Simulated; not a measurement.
# NdCl3Cs, PBE: a self-consistent calculation at fixed positions

Program: an electronic-structure code (development build), plane waves with its own PAW datasets. The cell is a known structure type with other elements put in, at an estimated volume. It was generated, and needn't be a real material.

## Input

Lengths are in Å, energies in eV and positions fractional. Keys for the starting density, mixing and convergence are left out.

```yaml
crystal:
  lattice:
    - [5.82895322, 0.0, 0.0]
    - [0.0, 5.82895322, 0.0]
    - [0.0, 0.0, 5.82895322]
  atoms:
    - { symbol: Nd, position: [0.0, 0.0, 0.0], spin: 4.0 }
    - { symbol: Cl, position: [0.5, 0.0, 0.0] }
    - { symbol: Cl, position: [0.0, 0.5, 0.0] }
    - { symbol: Cl, position: [0.0, 0.0, 0.5] }
    - { symbol: Cs, position: [0.5, 0.5, 0.5] }
kpoints:
  mp_grid: { grid: [3, 3, 3], shift: [0.0, 0.0, 0.0] }
magnetization:
  spin_polarized: true
scf:
  occupations: { method: gaussian, width: 0.0124 }
hamiltonian:
  pseudopotentials: { kind: paw }
  xc: pbe
basis:
  ecutwfc: 420
```

## Result

- Free energy: -16250.8980 eV per cell, -3250.1796 eV per atom (its zero depends on the PAW datasets)
- Energy extrapolated to zero smearing: -16250.8976 eV per cell
- Valence electrons: 44
- k-points at the start of the run: 14 (the crystal's symmetry wasn't imposed)
- Spin: collinear
- Total spin moment of the cell: about 3.9 μB

Electrons near each atom are the smooth valence density's integral over a sphere (radii in Å: Nd 1.40, Cl 1.28, Cs 1.40). The spheres may overlap, only waves up to 11 Å⁻¹ are summed, and the values aren't ionic charges. The spin moments are the program's own, from other spheres that don't overlap.

| Atom | Electrons | Spin moment, μB |
|---|---|---|
| Nd 1 | 11.59 | 3.73 |
| Cl 2 | 6.22 | -0.01 |
| Cl 3 | 6.22 | -0.01 |
| Cl 4 | 6.22 | -0.01 |
| Cs 5 | 6.66 | 0.00 |

Long-wave Fourier components of the smooth valence density, as its integral over the cell times exp(-iG·r), in electrons:

| h k l | d, Å | Re | Im |
|---|---|---|---|
| 0 0 1 | 5.829 | 10.6 | 0.00 |
| 0 1 0 | 5.829 | 10.6 | 0.00 |
| 1 0 0 | 5.829 | 10.6 | 0.00 |
| 0 1 1 | 4.122 | 8.83 | 0.00 |
| 0 1 -1 | 4.122 | 8.86 | 0.00 |
| 1 0 1 | 4.122 | 8.83 | 0.00 |
| 1 0 -1 | 4.122 | 8.86 | 0.00 |
| 1 1 0 | 4.122 | 8.83 | 0.00 |
| 1 -1 0 | 4.122 | 8.86 | 0.00 |
| 1 1 1 | 3.365 | -8.38 | 0.00 |
| 1 1 -1 | 3.365 | -8.37 | 0.00 |
| 1 -1 1 | 3.365 | -8.37 | 0.00 |
| 1 -1 -1 | 3.365 | -8.37 | 0.00 |
| 0 0 2 | 2.914 | 19.6 | 0.00 |

This state isn't known to be the ground state. An open f shell has many self-consistent states, and a run often ends in a higher one.
